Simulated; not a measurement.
# Y4F4Se4, r2SCAN: a self-consistent calculation at fixed positions

Program: an electronic-structure code (development build), plane waves with its own PAW datasets. The cell is a known structure type with other elements put in, then strained and with its atoms displaced. It was generated, and needn't be a real material.

## Input

Lengths are in Å, energies in eV and positions fractional. Keys for the starting density, mixing and convergence are left out.

```yaml
crystal:
  lattice:
    - [4.229456, 0.01131, 0.058652]
    - [-2.104933, 3.523993, -0.097513]
    - [0.241335, -0.323975, 16.937671]
  atoms:
    - { symbol: "Y", position: [0.402605, 0.681806, 0.260766] }
    - { symbol: "Y", position: [0.627688, 0.274643, 0.754629] }
    - { symbol: F, position: [0.284768, 0.643669, 0.759307] }
    - { symbol: F, position: [0.671938, 0.367354, 0.245092] }
    - { symbol: Se, position: [0.253422, 0.603109, 0.08982] }
    - { symbol: Se, position: [0.626203, 0.304613, 0.57985] }
    - { symbol: Se, position: [0.336006, 0.730905, 0.408867] }
    - { symbol: Se, position: [0.618236, 0.339212, 0.92732] }
    - { symbol: F, position: [0.003771, 0.036656, 0.262901] }
    - { symbol: F, position: [0.992828, 0.972663, 0.748833] }
    - { symbol: "Y", position: [0.935502, 0.968673, 0.000401] }
    - { symbol: "Y", position: [0.009016, 0.029473, 0.497809] }
kpoints:
  mp_grid: { grid: [5, 5, 1], shift: [0.5, 0.0, 0.0] }
magnetization:
  spin_polarized: false
scf:
  occupations: { method: fermi_dirac }
  lower_state_search: "off"
hamiltonian:
  pseudopotentials: { kind: paw }
  xc: r2scan
basis:
  ecutwfc: 500
```

## Result

- Free energy: -40615.1170 eV per cell, -3384.5931 eV per atom (its zero depends on the PAW datasets)
- Energy extrapolated to zero smearing: -40615.1169 eV per cell
- Valence electrons: 136
- k-points at the start of the run: 13
- Spin: not polarised

Electrons near each atom are the smooth valence density's integral over a sphere (radii in Å: Y 1.40, F 0.96, Se 1.40). The spheres may overlap, only waves up to 11 Å⁻¹ are summed, and the values aren't ionic charges.

| Atom | Electrons |
|---|---|
| Y 1 | 8.88 |
| Y 2 | 8.63 |
| F 3 | 6.76 |
| F 4 | 6.77 |
| Se 5 | 15.21 |
| Se 6 | 15.26 |
| Se 7 | 15.34 |
| Se 8 | 15.35 |
| F 9 | 6.77 |
| F 10 | 6.76 |
| Y 11 | 8.94 |
| Y 12 | 8.85 |

Long-wave Fourier components of the smooth valence density, as its integral over the cell times exp(-iG·r), in electrons:

| h k l | d, Å | Re | Im |
|---|---|---|---|
| 0 0 1 | 16.923 | 0.05 | -2.64 |
| 0 0 2 | 8.462 | 3.27 | 2.72 |
| 0 0 3 | 5.641 | 3.19 | -0.68 |
| 0 0 4 | 4.231 | 26.6 | -4.41 |
| 1 0 0 | 3.637 | -13.8 | -3.22 |
| 1 -1 0 | 3.617 | -10.9 | -2.88 |
| 1 -1 1 | 3.569 | 26.4 | 2.00 |
| 1 0 1 | 3.559 | -13.6 | -1.00 |
| 1 0 -1 | 3.552 | 20.6 | 3.58 |
| 0 1 0 | 3.528 | -9.08 | -2.76 |
| 1 -1 -1 | 3.506 | -18.4 | -0.29 |
| 0 1 -1 | 3.480 | -30.0 | -4.16 |
| 0 1 1 | 3.427 | 10.2 | 1.86 |
| 0 0 5 | 3.385 | 0.87 | 8.98 |

This state isn't known to be the ground state.
